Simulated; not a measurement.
# TiS2Li, r2SCANh: a self-consistent calculation at fixed positions

Program: an electronic-structure code (development build), plane waves with its own PAW datasets. The cell matches entry 1508368 of the Crystallography Open Database, at 1.016 times its volume per atom.

## Input

Lengths are in Å, energies in eV and positions fractional. Keys for the starting density, mixing and convergence are left out.

```yaml
crystal:
  lattice:
    - [3.426111, 0.0, 0.0]
    - [-1.713055, 2.967101, 0.0]
    - [0.0, 0.0, 5.729353]
  atoms:
    - { symbol: Ti, position: [0.0, 0.0, 0.0], spin: 1.0 }
    - { symbol: S, position: [0.3333, 0.6667, 0.25] }
    - { symbol: S, position: [0.6667, 0.3333, 0.75] }
    - { symbol: Li, position: [0.0, 0.0, 0.5] }
kpoints:
  mp_grid: { grid: [4, 4, 2], shift: [0, 0, 0] }
magnetization:
  spin_polarized: true
scf:
  occupations: { method: fermi_dirac }
hamiltonian:
  pseudopotentials: { kind: paw }
  xc: r2scanh
basis:
  ecutwfc: 500
```

## Result

- Free energy: -4526.7431 eV per cell, -1131.6858 eV per atom (its zero depends on the PAW datasets)
- Energy extrapolated to zero smearing: -4526.7328 eV per cell
- Valence electrons: 27
- k-points at the start of the run: 14
- Spin: collinear
- Total spin moment of the cell: about 0.4 μB

Electrons near each atom are the smooth valence density's integral over a sphere (radii in Å: Ti 1.40, S 1.32, Li 1.40). The spheres may overlap, only waves up to 11 Å⁻¹ are summed, and the values aren't ionic charges. The spin moments are the program's own, from other spheres that don't overlap.

| Atom | Electrons | Spin moment, μB |
|---|---|---|
| Ti 1 | 11.08 | 0.31 |
| S 2 | 5.57 | -0.02 |
| S 3 | 5.57 | -0.02 |
| Li 4 | 3.18 | 0.00 |

Long-wave Fourier components of the smooth valence density, as its integral over the cell times exp(-iG·r), in electrons:

| h k l | d, Å | Re | Im |
|---|---|---|---|
| 0 0 1 | 5.729 | 7.63 | 0.00 |
| 0 1 0 | 2.967 | 6.42 | 0.00 |
| 1 0 0 | 2.967 | 6.42 | 0.00 |
| 1 -1 0 | 2.967 | 6.42 | 0.00 |
| 0 0 2 | 2.865 | 3.77 | 0.00 |
| 0 1 1 | 2.635 | 8.29 | 0.00 |
| 0 1 -1 | 2.635 | 1.16 | 0.00 |
| 1 0 1 | 2.635 | 1.16 | 0.00 |
| 1 0 -1 | 2.635 | 8.29 | 0.00 |
| 1 -1 1 | 2.635 | 8.30 | 0.00 |
| 1 -1 -1 | 2.635 | 1.15 | 0.00 |
| 0 1 2 | 2.061 | 7.41 | 0.00 |
| 0 1 -2 | 2.061 | 7.33 | 0.00 |
| 1 0 2 | 2.061 | 7.33 | 0.00 |

This state isn't known to be the ground state. A hybrid can settle in a wrong state on a partly filled d or f shell, so these values are doubtful.
